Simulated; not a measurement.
# Pb2Ge2S8Li4, a composed functional: a self-consistent calculation at fixed positions

Program: an electronic-structure code (development build), plane waves with its own PAW datasets. The cell is a slab in vacuum. It was generated, and needn't be a real material.

## Input

Lengths are in Å, energies in eV and positions fractional. Keys for the starting density, mixing and convergence are left out.

```yaml
crystal:
  lattice:
    - [5.954059, 0.0, 0.0]
    - [-1.414786, -5.926085, 0.0]
    - [0.0, 0.0, 20.188628]
  atoms:
    - { symbol: Pb, position: [0.900716, 0.889205, 0.047883] }
    - { symbol: Pb, position: [0.405459, 0.436865, 0.289476] }
    - { symbol: Ge, position: [0.395423, 0.394226, 0.048297] }
    - { symbol: Ge, position: [0.929499, 0.934613, 0.286941] }
    - { symbol: S, position: [0.096313, 0.094004, 0.191428] }
    - { symbol: S, position: [0.6422, 0.674496, 0.424284] }
    - { symbol: S, position: [0.037387, 0.445507, 0.048343] }
    - { symbol: S, position: [0.588847, 0.961935, 0.27972] }
    - { symbol: S, position: [0.584276, 0.592223, 0.137309] }
    - { symbol: S, position: [0.121072, 0.121748, 0.380324] }
    - { symbol: S, position: [0.42374, 0.017951, 0.050939] }
    - { symbol: S, position: [0.950348, 0.577524, 0.284509] }
    - { symbol: Li, position: [0.907926, 0.409707, 0.173372] }
    - { symbol: Li, position: [0.445727, 0.946193, 0.407885] }
    - { symbol: Li, position: [0.410475, 0.864962, 0.169495] }
    - { symbol: Li, position: [0.963996, 0.469634, 0.406123] }
kpoints:
  mp_grid: { grid: [3, 3, 1], shift: [0.0, 0.5, 0.0] }
magnetization:
  spin_polarized: false
scf:
  occupations: { method: fermi_dirac, width: 0.0104 }
  lower_state_search: "off"
hamiltonian:
  pseudopotentials: { kind: paw }
  xc: { exchange: b88, correlation: pbe }
basis:
  ecutwfc: 420
```

## Result

- Free energy: -40583.0920 eV per cell, -2536.4433 eV per atom (its zero depends on the PAW datasets)
- Energy extrapolated to zero smearing: -40583.0876 eV per cell
- Valence electrons: 116
- k-points at the start of the run: 5
- Spin: not polarised

Electrons near each atom are the smooth valence density's integral over a sphere (radii in Å: Pb 1.40, Ge 1.40, S 1.32, Li 1.40). The spheres may overlap, only waves up to 11 Å⁻¹ are summed, and the values aren't ionic charges.

| Atom | Electrons |
|---|---|
| Pb 1 | 11.78 |
| Pb 2 | 11.80 |
| Ge 3 | 12.96 |
| Ge 4 | 13.41 |
| S 5 | 5.31 |
| S 6 | 5.12 |
| S 7 | 5.27 |
| S 8 | 5.46 |
| S 9 | 5.31 |
| S 10 | 5.27 |
| S 11 | 5.21 |
| S 12 | 5.37 |
| Li 13 | 2.70 |
| Li 14 | 2.70 |
| Li 15 | 2.84 |
| Li 16 | 2.51 |

Long-wave Fourier components of the smooth valence density, as its integral over the cell times exp(-iG·r), in electrons:

| h k l | d, Å | Re | Im |
|---|---|---|---|
| 0 0 1 | 20.189 | 22.9 | -75.4 |
| 0 0 2 | 10.094 | -5.22 | -3.62 |
| 0 0 3 | 6.729 | 32.8 | -14.7 |
| 0 1 0 | 5.926 | 1.21 | 3.38 |
| 1 0 0 | 5.791 | 2.26 | -1.29 |
| 0 1 1 | 5.686 | 0.41 | -6.64 |
| 0 1 -1 | 5.686 | -5.45 | -1.29 |
| 1 0 1 | 5.567 | -1.44 | -8.34 |
| 1 0 -1 | 5.567 | -2.06 | -1.19 |
| 0 1 2 | 5.111 | -7.35 | 1.56 |
| 0 1 -2 | 5.111 | -2.95 | -5.28 |
| 0 0 4 | 5.047 | 15.2 | -36.3 |
| 1 0 2 | 5.023 | -8.35 | 0.87 |
| 1 0 -2 | 5.023 | -3.60 | -6.50 |

This state isn't known to be the ground state.
